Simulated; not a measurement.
# Ni2P2Pr, r2SCAN +U: a self-consistent calculation at fixed positions

Program: an electronic-structure code (development build), plane waves with its own PAW datasets. The cell matches entry 1538580 of the Crystallography Open Database, at 1.019 times its volume per atom.

## Input

Lengths are in Å, energies in eV and positions fractional. Keys for the starting density, mixing and convergence are left out.

```yaml
crystal:
  lattice:
    - [0.0, 3.976677, 0.0]
    - [3.976677, 0.0, 0.0]
    - [1.988339, 1.988339, -4.776138]
  atoms:
    - { symbol: Ni, position: [0.75, 0.25, 0.5] }
    - { symbol: Ni, position: [0.25, 0.75, 0.5] }
    - { symbol: P, position: [0.375, 0.375, 0.25] }
    - { symbol: P, position: [0.625, 0.625, 0.75] }
    - { symbol: Pr, position: [0.0, 0.0, 0.0] }
kpoints:
  mp_grid: { grid: [5, 5, 4], shift: [0.0, 0.0, 0.5] }
magnetization:
  spin_polarized: false
scf:
  occupations: { method: fermi_dirac, width: 0.061 }
hamiltonian:
  pseudopotentials: { kind: paw }
  xc: r2scan
  hubbard:
    projectors: all-electron-ortho-atomic
    sites:
      - { species: Ni, l: d, u_eff: 4.78 }
      - { species: Pr, l: f, u_eff: 5.41 }
basis:
  ecutwfc: 500
```

## Result

- Free energy: -20156.0352 eV per cell, -4031.2070 eV per atom (its zero depends on the PAW datasets)
- Energy extrapolated to zero smearing: -20156.0292 eV per cell
- Valence electrons: 59
- k-points at the start of the run: 50 (the crystal's symmetry wasn't imposed)
- Spin: not polarised

Electrons near each atom are the smooth valence density's integral over a sphere (radii in Å: Ni 1.38, P 1.39, Pr 1.40). The spheres may overlap, only waves up to 11 Å⁻¹ are summed, and the values aren't ionic charges.

| Atom | Electrons |
|---|---|
| Ni 1 | 18.08 |
| Ni 2 | 18.08 |
| P 3 | 4.87 |
| P 4 | 4.87 |
| Pr 5 | 10.45 |

Eigenvalues of the Hubbard occupation matrices (for one spin):

- Ni 1 3d: 0.88 0.88 0.89 0.93 0.95
- Ni 2 3d: 0.88 0.88 0.89 0.93 0.95
- Pr 5 4f: 0.01 0.01 0.01 0.01 0.01 0.02 0.99

Long-wave Fourier components of the smooth valence density, as its integral over the cell times exp(-iG·r), in electrons:

| h k l | d, Å | Re | Im |
|---|---|---|---|
| 0 0 1 | 4.776 | -23.2 | 0.00 |
| 0 1 1 | 3.671 | 3.56 | 0.00 |
| 1 0 1 | 3.671 | 3.56 | 0.00 |
| 0 1 0 | 3.671 | 3.56 | 0.00 |
| 1 0 0 | 3.671 | 3.56 | 0.00 |
| 1 -1 0 | 2.812 | -18.6 | 0.00 |
| 1 1 1 | 2.812 | -18.6 | 0.00 |
| 0 1 2 | 2.486 | 5.48 | 0.00 |
| 1 0 2 | 2.486 | 5.53 | 0.00 |
| 0 1 -1 | 2.486 | 5.48 | 0.00 |
| 1 0 -1 | 2.486 | 5.53 | 0.00 |
| 1 1 2 | 2.423 | 28.2 | 0.00 |
| 1 -1 1 | 2.423 | 28.2 | 0.00 |
| 1 -1 -1 | 2.423 | 28.2 | 0.00 |

This state isn't known to be the ground state.
